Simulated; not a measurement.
# SrIr4, PBE: a self-consistent calculation at fixed positions

Program: an electronic-structure code (development build), plane waves with its own PAW datasets. The cell is a crystal's, with a point defect. It was generated, and needn't be a real material.

## Input

Lengths are in Å, energies in eV and positions fractional. Keys for the starting density, mixing and convergence are left out.

```yaml
crystal:
  lattice:
    - [0.072682, 3.988963, 4.069575]
    - [3.894155, 0.08093, 4.061327]
    - [3.921619, 4.00818, 0.053466]
  atoms:
    - { symbol: Sr, position: [0.23505, 0.257694, 0.25666] }
    - { symbol: Ir, position: [0.551196, 0.656313, 0.659458] }
    - { symbol: Ir, position: [0.140306, 0.643665, 0.610553] }
    - { symbol: Ir, position: [0.625014, 0.566106, 0.149232] }
    - { symbol: Ir, position: [0.631441, 0.113572, 0.623233] }
kpoints:
  mp_grid: { grid: [4, 4, 4], shift: [0.5, 0.5, 0.5] }
magnetization:
  spin_polarized: false
scf:
  occupations: { method: fermi_dirac, width: 0.0583 }
  lower_state_search: "off"
hamiltonian:
  pseudopotentials: { kind: paw }
  xc: pbe
basis:
  ecutwfc: 420
```

## Result

- Free energy: -51282.8007 eV per cell, -10256.5601 eV per atom (its zero depends on the PAW datasets)
- Energy extrapolated to zero smearing: -51282.7484 eV per cell
- Valence electrons: 78
- k-points at the start of the run: 32
- Spin: not polarised

Electrons near each atom are the smooth valence density's integral over a sphere (radii in Å: Sr 1.40, Ir 1.40). The spheres may overlap, only waves up to 11 Å⁻¹ are summed, and the values aren't ionic charges.

| Atom | Electrons |
|---|---|
| Sr 1 | 8.09 |
| Ir 2 | 15.75 |
| Ir 3 | 15.80 |
| Ir 4 | 15.75 |
| Ir 5 | 15.75 |

Long-wave Fourier components of the smooth valence density, as its integral over the cell times exp(-iG·r), in electrons:

| h k l | d, Å | Re | Im |
|---|---|---|---|
| 1 1 1 | 4.646 | -17.8 | -12.5 |
| 0 0 1 | 4.565 | -19.2 | 11.4 |
| 1 0 0 | 4.532 | -21.8 | 6.31 |
| 0 1 0 | 4.520 | -17.9 | 11.3 |
| 1 1 0 | 4.038 | 3.93 | 0.70 |
| 1 0 1 | 3.957 | -1.42 | -0.09 |
| 0 1 1 | 3.870 | -14.7 | 1.23 |
| 2 1 1 | 2.848 | 5.37 | -0.06 |
| 1 2 1 | 2.810 | 2.50 | 2.96 |
| 0 1 -1 | 2.805 | 5.14 | -6.92 |
| 1 1 2 | 2.803 | 4.25 | 1.00 |
| 1 0 -1 | 2.779 | 2.30 | 6.09 |
| 1 -1 0 | 2.732 | 1.59 | 3.71 |
| 2 2 1 | 2.445 | 8.82 | -17.6 |

This state isn't known to be the ground state.
